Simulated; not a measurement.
# Cr2CaP2, LDA with spin-orbit coupling: a self-consistent calculation at fixed positions

Program: an electronic-structure code (development build), plane waves with its own PAW datasets. The cell is a known structure type with other elements put in, at an estimated volume. It was generated, and needn't be a real material.

## Input

Lengths are in Å, energies in eV and positions fractional. Keys for the starting density, mixing and convergence are left out.

```yaml
crystal:
  lattice:
    - [1.971653, 3.415003, 0.0]
    - [-1.971653, 3.415003, 0.0]
    - [0.0, 0.0, 6.482437]
  atoms:
    - { symbol: Cr, position: [0.3333, 0.3334, 0.6369], spin: 3, spin_axis: [0.0, 0.0, 1.0] }
    - { symbol: Cr, position: [0.6667, 0.6666, 0.3631], spin: -3, spin_axis: [0.0, 0.0, 1.0] }
    - { symbol: Ca, position: [0.0, 0.0, 0.0] }
    - { symbol: P, position: [0.3333, 0.3334, 0.2405] }
    - { symbol: P, position: [0.6667, 0.6666, 0.7595] }
kpoints:
  mp_grid: { grid: [5, 5, 3], shift: [0.0, 0.0, 0.0] }
magnetization:
  noncollinear: true
  spin_orbit: true
scf:
  occupations: { method: fermi_dirac, width: 0.0162 }
hamiltonian:
  pseudopotentials: { kind: paw_fr }
  xc: lda
basis:
  ecutwfc: 420
```

## Result

- Free energy: -9872.7962 eV per cell, -1974.5592 eV per atom (its zero depends on the PAW datasets)
- Energy extrapolated to zero smearing: -9872.7940 eV per cell
- Valence electrons: 48
- k-points at the start of the run: 40
- Spin: spinor wavefunctions
- Total spin moment of the cell: about (0.0, 0.0, 0.0) μB

Electrons near each atom are the smooth valence density's integral over a sphere (radii in Å: Cr 1.40, Ca 1.40, P 1.39). The spheres may overlap, only waves up to 11 Å⁻¹ are summed, and the values aren't ionic charges. The spin moments are the program's own, under a smooth weight round each atom that overlaps its neighbours', so an atom can show some of a neighbour's spin and they needn't add up to the total.

| Atom | Electrons | Spin moment (x, y, z), μB |
|---|---|---|
| Cr 1 | 13.36 | 0.00, 0.00, 2.39 |
| Cr 2 | 13.36 | 0.00, 0.00, -2.39 |
| Ca 3 | 8.73 | 0.00, 0.00, 0.00 |
| P 4 | 4.77 | 0.00, 0.00, -0.02 |
| P 5 | 4.77 | 0.00, 0.00, 0.02 |

Long-wave Fourier components of the smooth valence density, as its integral over the cell times exp(-iG·r), in electrons:

| h k l | d, Å | Re | Im |
|---|---|---|---|
| 0 0 1 | 6.482 | -7.47 | 0.00 |
| 0 1 0 | 3.415 | -6.20 | 0.00 |
| 1 0 0 | 3.415 | -6.19 | 0.00 |
| 1 1 0 | 3.415 | -6.19 | 0.00 |
| 0 0 2 | 3.241 | -1.07 | 0.00 |
| 0 1 1 | 3.021 | 20.9 | 0.00 |
| 0 1 -1 | 3.021 | 2.50 | 0.00 |
| 1 0 1 | 3.021 | 20.9 | 0.00 |
| 1 0 -1 | 3.021 | 2.49 | 0.00 |
| 1 1 1 | 3.021 | 2.49 | 0.00 |
| 1 1 -1 | 3.021 | 20.9 | 0.00 |
| 0 1 2 | 2.351 | -6.95 | 0.00 |
| 0 1 -2 | 2.351 | 19.9 | 0.00 |
| 1 0 2 | 2.351 | -6.95 | 0.00 |

This state isn't known to be the ground state.
